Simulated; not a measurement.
# S2HoRb, a composed functional: a self-consistent calculation at fixed positions

Program: an electronic-structure code (development build), plane waves with its own PAW datasets. The cell is a known structure type with other elements put in, at an estimated volume. It was generated, and needn't be a real material.

## Input

Lengths are in Å, energies in eV and positions fractional. Keys for the starting density, mixing and convergence are left out.

```yaml
crystal:
  lattice:
    - [2.052984, 3.555871, 0.0]
    - [-2.052984, 3.555871, 0.0]
    - [-2.052984, 1.185287, 7.731605]
  atoms:
    - { symbol: S, position: [0.23239, 0.53522, 0.69717] }
    - { symbol: S, position: [0.76761, 0.46478, 0.30283] }
    - { symbol: Ho, position: [0.5, 0.0, 0.5] }
    - { symbol: Rb, position: [0.0, 0.0, 0.0] }
kpoints:
  mp_grid: { grid: [5, 5, 3], shift: [0.0, 0.5, 0.0] }
magnetization:
  spin_polarized: false
scf:
  occupations: { method: methfessel_paxton, width: 0.0128 }
hamiltonian:
  pseudopotentials: { kind: paw }
  xc: { exchange: r2scan, correlation: pbesol }
basis:
  ecutwfc: 500
```

## Result

- Free energy: -16449.0718 eV per cell, -4112.2679 eV per atom (its zero depends on the PAW datasets)
- Energy extrapolated to zero smearing: -16449.0717 eV per cell
- Valence electrons: 42
- k-points at the start of the run: 24
- Spin: not polarised

Electrons near each atom are the smooth valence density's integral over a sphere (radii in Å: S 1.32, Ho 1.40, Rb 1.40). The spheres may overlap, only waves up to 11 Å⁻¹ are summed, and the values aren't ionic charges.

| Atom | Electrons |
|---|---|
| S 1 | 5.38 |
| S 2 | 5.38 |
| Ho 3 | 18.71 |
| Rb 4 | 7.49 |

Long-wave Fourier components of the smooth valence density, as its integral over the cell times exp(-iG·r), in electrons:

| h k l | d, Å | Re | Im |
|---|---|---|---|
| 0 0 1 | 7.732 | -15.0 | 0.00 |
| 0 0 2 | 3.866 | 14.9 | 0.00 |
| 1 0 0 | 3.515 | -9.00 | 0.00 |
| 0 1 1 | 3.515 | -8.99 | 0.00 |
| 1 1 0 | 3.515 | -9.00 | 0.00 |
| 1 0 -1 | 3.400 | 13.0 | 0.00 |
| 1 1 1 | 3.400 | 13.0 | 0.00 |
| 0 1 0 | 3.400 | 13.0 | 0.00 |
| 1 0 1 | 3.031 | 22.8 | 0.00 |
| 0 1 2 | 3.031 | 22.8 | 0.00 |
| 1 1 -1 | 3.031 | 22.8 | 0.00 |
| 0 1 -1 | 2.822 | -6.55 | 0.00 |
| 1 0 -2 | 2.822 | -6.54 | 0.00 |
| 1 1 2 | 2.822 | -6.54 | 0.00 |

This state isn't known to be the ground state.
